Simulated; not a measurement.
# Ir4Sr2, a composed functional: a self-consistent calculation at fixed positions

Program: an electronic-structure code (development build), plane waves with its own PAW datasets. The cell is a known structure type with other elements put in, at an estimated volume. It was generated, and needn't be a real material.

## Input

Lengths are in Å, energies in eV and positions fractional. Keys for the starting density, mixing and convergence are left out.

```yaml
crystal:
  lattice:
    - [0.0, 3.940926, 3.940926]
    - [3.940926, 0.0, 3.940926]
    - [3.940926, 3.940926, 0.0]
  atoms:
    - { symbol: Ir, position: [0.625, 0.625, 0.625] }
    - { symbol: Ir, position: [0.125, 0.625, 0.625] }
    - { symbol: Ir, position: [0.625, 0.625, 0.125] }
    - { symbol: Ir, position: [0.625, 0.125, 0.625] }
    - { symbol: Sr, position: [0.0, 0.0, 0.0] }
    - { symbol: Sr, position: [0.25, 0.25, 0.25] }
kpoints:
  mp_grid: { grid: [4, 4, 4], shift: [0.0, 0.0, 0.0] }
magnetization:
  spin_polarized: false
scf:
  occupations: { method: gaussian, width: 0.114 }
  lower_state_search: "off"
hamiltonian:
  pseudopotentials: { kind: paw }
  xc: { exchange: { rpw86: 0.87, rpbe: 0.13 }, correlation: pbe }
basis:
  ecutwfc: 420
```

## Result

- Free energy: -55173.1794 eV per cell, -9195.5299 eV per atom (its zero depends on the PAW datasets)
- Energy extrapolated to zero smearing: -55173.1598 eV per cell
- Valence electrons: 88
- k-points at the start of the run: 8
- Spin: not polarised

Electrons near each atom are the smooth valence density's integral over a sphere (radii in Å: Ir 1.40, Sr 1.40). The spheres may overlap, only waves up to 11 Å⁻¹ are summed, and the values aren't ionic charges.

| Atom | Electrons |
|---|---|
| Ir 1 | 15.86 |
| Ir 2 | 15.86 |
| Ir 3 | 15.86 |
| Ir 4 | 15.86 |
| Sr 5 | 8.18 |
| Sr 6 | 8.18 |

Long-wave Fourier components of the smooth valence density, as its integral over the cell times exp(-iG·r), in electrons:

| h k l | d, Å | Re | Im |
|---|---|---|---|
| 0 0 1 | 4.551 | -12.0 | 12.0 |
| 0 1 0 | 4.551 | -12.0 | 12.0 |
| 1 0 0 | 4.551 | -12.0 | 12.0 |
| 1 1 1 | 4.551 | -12.0 | -12.0 |
| 0 1 -1 | 2.787 | 8.22 | 0.00 |
| 1 0 -1 | 2.787 | 8.22 | 0.00 |
| 1 1 2 | 2.787 | 8.22 | 0.00 |
| 1 2 1 | 2.787 | 8.22 | 0.00 |
| 1 -1 0 | 2.787 | 8.22 | 0.00 |
| 2 1 1 | 2.787 | 8.22 | 0.00 |
| 0 1 2 | 2.377 | 14.0 | 14.0 |
| 0 2 1 | 2.377 | 14.0 | 14.0 |
| 1 0 2 | 2.377 | 14.0 | 14.0 |
| 1 1 -1 | 2.377 | 14.0 | -14.0 |

This state isn't known to be the ground state.
